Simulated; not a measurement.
# O12Sb2Mn, a composed functional: a self-consistent calculation at fixed positions

Program: an electronic-structure code (development build), plane waves with its own PAW datasets. The cell is a known structure type with other elements put in, at an estimated volume. It was generated, and needn't be a real material.

## Input

Lengths are in Å, energies in eV and positions fractional. Keys for the starting density, mixing and convergence are left out.

```yaml
crystal:
  lattice:
    - [4.889318, 0.0, 0.0]
    - [2.418487, 4.653793, 0.0]
    - [0.121604, 2.547738, 7.998056]
  atoms:
    - { symbol: O, position: [0.958, 0.2364, 0.5706] }
    - { symbol: O, position: [0.042, 0.7636, 0.4294] }
    - { symbol: O, position: [0.975, 0.2397, 0.8626] }
    - { symbol: O, position: [0.025, 0.7603, 0.1374] }
    - { symbol: Sb, position: [0.23136, 0.99248, 0.76257] }
    - { symbol: Sb, position: [0.76864, 0.00752, 0.23743] }
    - { symbol: O, position: [0.519, 0.7717, 0.9325] }
    - { symbol: O, position: [0.481, 0.2283, 0.0675] }
    - { symbol: Mn, position: [0.5, 0.5, 0.5] }
    - { symbol: O, position: [0.4715, 0.7789, 0.631] }
    - { symbol: O, position: [0.5285, 0.2211, 0.369] }
    - { symbol: O, position: [0.05, 0.7649, 0.7903] }
    - { symbol: O, position: [0.95, 0.2351, 0.2097] }
    - { symbol: O, position: [0.4104, 0.232, 0.6904] }
    - { symbol: O, position: [0.5896, 0.768, 0.3096] }
kpoints:
  mp_grid: { grid: [4, 4, 3], shift: [0.5, 0.5, 0.5] }
magnetization:
  spin_polarized: false
scf:
  occupations: { method: fermi_dirac, width: 0.0304 }
  lower_state_search: "off"
hamiltonian:
  pseudopotentials: { kind: paw }
  xc: { exchange: rpw86, correlation: lda }
basis:
  ecutwfc: 420
```

## Result

- Free energy: -24066.3770 eV per cell, -1604.4251 eV per atom (its zero depends on the PAW datasets)
- Energy extrapolated to zero smearing: -24066.3452 eV per cell
- Valence electrons: 117
- k-points at the start of the run: 24
- Spin: not polarised

Electrons near each atom are the smooth valence density's integral over a sphere (radii in Å: O 0.95, Sb 1.40, Mn 1.40). The spheres may overlap, only waves up to 11 Å⁻¹ are summed, and the values aren't ionic charges.

| Atom | Electrons |
|---|---|
| O 1 | 5.64 |
| O 2 | 5.64 |
| O 3 | 5.58 |
| O 4 | 5.58 |
| Sb 5 | 16.25 |
| Sb 6 | 16.25 |
| O 7 | 5.58 |
| O 8 | 5.58 |
| Mn 9 | 14.72 |
| O 10 | 5.65 |
| O 11 | 5.65 |
| O 12 | 5.56 |
| O 13 | 5.56 |
| O 14 | 5.65 |
| O 15 | 5.65 |

Long-wave Fourier components of the smooth valence density, as its integral over the cell times exp(-iG·r), in electrons:

| h k l | d, Å | Re | Im |
|---|---|---|---|
| 0 0 1 | 7.998 | -13.2 | 0.00 |
| 0 1 1 | 4.500 | 12.4 | 0.00 |
| 0 1 0 | 4.434 | 16.9 | 0.00 |
| 1 0 0 | 4.300 | -8.54 | 0.00 |
| 1 1 0 | 4.262 | 16.2 | 0.00 |
| 1 1 1 | 4.041 | 15.3 | 0.00 |
| 1 0 -1 | 4.016 | -14.6 | 0.00 |
| 0 0 2 | 3.999 | -14.6 | 0.00 |
| 1 0 1 | 3.595 | 37.9 | 0.00 |
| 0 1 2 | 3.554 | -37.8 | 0.00 |
| 1 1 -1 | 3.533 | -37.0 | 0.00 |
| 0 1 -1 | 3.458 | 12.5 | 0.00 |
| 1 1 2 | 3.183 | 11.9 | 0.00 |
| 1 0 -2 | 3.143 | -14.4 | 0.00 |

This state isn't known to be the ground state.
